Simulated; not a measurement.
# Zn6P4, a composed functional: a self-consistent calculation at fixed positions

Program: an electronic-structure code (development build), plane waves with its own PAW datasets. The cell is a slab in vacuum. It was generated, and needn't be a real material.

## Input

Lengths are in Å, energies in eV and positions fractional. Keys for the starting density, mixing and convergence are left out.

```yaml
crystal:
  lattice:
    - [5.756698, 0.0, 0.0]
    - [0.000996, 8.139661, 0.0]
    - [0.0, 0.0, 15.25756]
  atoms:
    - { symbol: Zn, position: [0.012132, 0.883166, 0.187987] }
    - { symbol: Zn, position: [0.982656, 0.129522, 0.061451] }
    - { symbol: Zn, position: [0.508013, 0.629885, 0.069499] }
    - { symbol: Zn, position: [0.973893, 0.626069, 0.078479] }
    - { symbol: Zn, position: [0.49465, 0.36815, 0.194683] }
    - { symbol: Zn, position: [0.509429, 0.12279, 0.056027] }
    - { symbol: P, position: [0.231319, 0.861211, 0.059167] }
    - { symbol: P, position: [0.248918, 0.372098, 0.062265] }
    - { symbol: P, position: [0.751635, 0.132632, 0.203604] }
    - { symbol: P, position: [0.762018, 0.613902, 0.200422] }
kpoints:
  mp_grid: { grid: [3, 3, 1], shift: [0.0, 0.5, 0.0] }
magnetization:
  spin_polarized: false
scf:
  occupations: { method: fermi_dirac, width: 0.0407 }
  lower_state_search: "off"
hamiltonian:
  pseudopotentials: { kind: paw }
  xc: { exchange: { b88: 0.74, pbe: 0.26 }, correlation: lda }
basis:
  ecutwfc: 420
```

## Result

- Free energy: -23247.2617 eV per cell, -2324.7262 eV per atom (its zero depends on the PAW datasets)
- Energy extrapolated to zero smearing: -23247.2613 eV per cell
- Valence electrons: 92
- k-points at the start of the run: 5
- Spin: not polarised

Electrons near each atom are the smooth valence density's integral over a sphere (radii in Å: Zn 1.40, P 1.39). The spheres may overlap, only waves up to 11 Å⁻¹ are summed, and the values aren't ionic charges.

| Atom | Electrons |
|---|---|
| Zn 1 | 11.16 |
| Zn 2 | 11.10 |
| Zn 3 | 11.15 |
| Zn 4 | 11.36 |
| Zn 5 | 11.13 |
| Zn 6 | 11.04 |
| P 7 | 4.50 |
| P 8 | 4.44 |
| P 9 | 4.31 |
| P 10 | 4.45 |

Long-wave Fourier components of the smooth valence density, as its integral over the cell times exp(-iG·r), in electrons:

| h k l | d, Å | Re | Im |
|---|---|---|---|
| 0 0 1 | 15.258 | 63.3 | -53.8 |
| 0 1 0 | 8.140 | 0.34 | -0.74 |
| 0 0 2 | 7.629 | 12.4 | -58.9 |
| 0 1 1 | 7.182 | 1.27 | 0.87 |
| 0 1 -1 | 7.182 | 0.69 | -1.41 |
| 1 0 0 | 5.757 | 0.62 | 2.93 |
| 0 1 2 | 5.566 | 4.18 | 0.73 |
| 0 1 -2 | 5.566 | 0.28 | -1.86 |
| 1 0 1 | 5.386 | 5.50 | -2.65 |
| 1 0 -1 | 5.386 | -4.71 | -0.52 |
| 0 0 3 | 5.086 | -8.50 | -31.7 |
| 1 1 0 | 4.700 | 14.2 | 13.3 |
| 1 -1 0 | 4.700 | 13.5 | -14.7 |
| 1 0 2 | 4.595 | 0.62 | -9.22 |

This state isn't known to be the ground state.
